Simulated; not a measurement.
# KTbS2, a composed functional: a self-consistent calculation at fixed positions

Program: an electronic-structure code (development build), plane waves with its own PAW datasets. The cell matches entry 2020011 of the Crystallography Open Database, at 1.020 times its volume per atom.

## Input

Lengths are in Å, energies in eV and positions fractional. Keys for the starting density, mixing and convergence are left out.

```yaml
crystal:
  lattice:
    - [4.078533, 0.0, 0.0]
    - [-2.039266, 3.532118, 0.0]
    - [-2.039266, 1.177373, 7.342225]
  atoms:
    - { symbol: K, position: [0.0, 0.0, 0.0] }
    - { symbol: Tb, position: [0.5, 0.5, 0.5] }
    - { symbol: S, position: [0.23463, 0.76537, 0.70389] }
    - { symbol: S, position: [0.76537, 0.23463, 0.29611] }
kpoints:
  mp_grid: { grid: [5, 5, 3], shift: [0.5, 0.5, 0.5] }
magnetization:
  spin_polarized: false
scf:
  occupations: { method: fermi_dirac, width: 0.0521 }
  lower_state_search: "off"
hamiltonian:
  pseudopotentials: { kind: paw }
  xc: { exchange: { pbe: 0.54, rpbe: 0.46 }, correlation: pbe }
basis:
  ecutwfc: 420
```

## Result

- Free energy: -13297.5137 eV per cell, -3324.3784 eV per atom (its zero depends on the PAW datasets)
- Energy extrapolated to zero smearing: -13297.3950 eV per cell
- Valence electrons: 40
- k-points at the start of the run: 24
- Spin: not polarised

Electrons near each atom are the smooth valence density's integral over a sphere (radii in Å: K 1.40, Tb 1.40, S 1.32). The spheres may overlap, only waves up to 11 Å⁻¹ are summed, and the values aren't ionic charges.

| Atom | Electrons |
|---|---|
| K 1 | 7.86 |
| Tb 2 | 16.80 |
| S 3 | 5.35 |
| S 4 | 5.35 |

Long-wave Fourier components of the smooth valence density, as its integral over the cell times exp(-iG·r), in electrons:

| h k l | d, Å | Re | Im |
|---|---|---|---|
| 0 0 1 | 7.342 | -12.3 | 0.00 |
| 0 0 2 | 3.671 | 13.1 | 0.00 |
| 1 0 0 | 3.488 | -6.45 | 0.00 |
| 1 -1 -1 | 3.488 | -6.45 | 0.00 |
| 0 1 0 | 3.488 | -6.45 | 0.00 |
| 1 0 -1 | 3.363 | 11.8 | 0.00 |
| 1 -1 0 | 3.363 | 11.8 | 0.00 |
| 0 1 1 | 3.363 | 11.8 | 0.00 |
| 1 -1 -2 | 2.973 | 21.5 | 0.00 |
| 0 1 -1 | 2.973 | 21.5 | 0.00 |
| 1 0 1 | 2.973 | 21.5 | 0.00 |
| 0 1 2 | 2.756 | -4.09 | 0.00 |
| 1 0 -2 | 2.756 | -4.09 | 0.00 |
| 1 -1 1 | 2.756 | -4.09 | 0.00 |

This state isn't known to be the ground state.
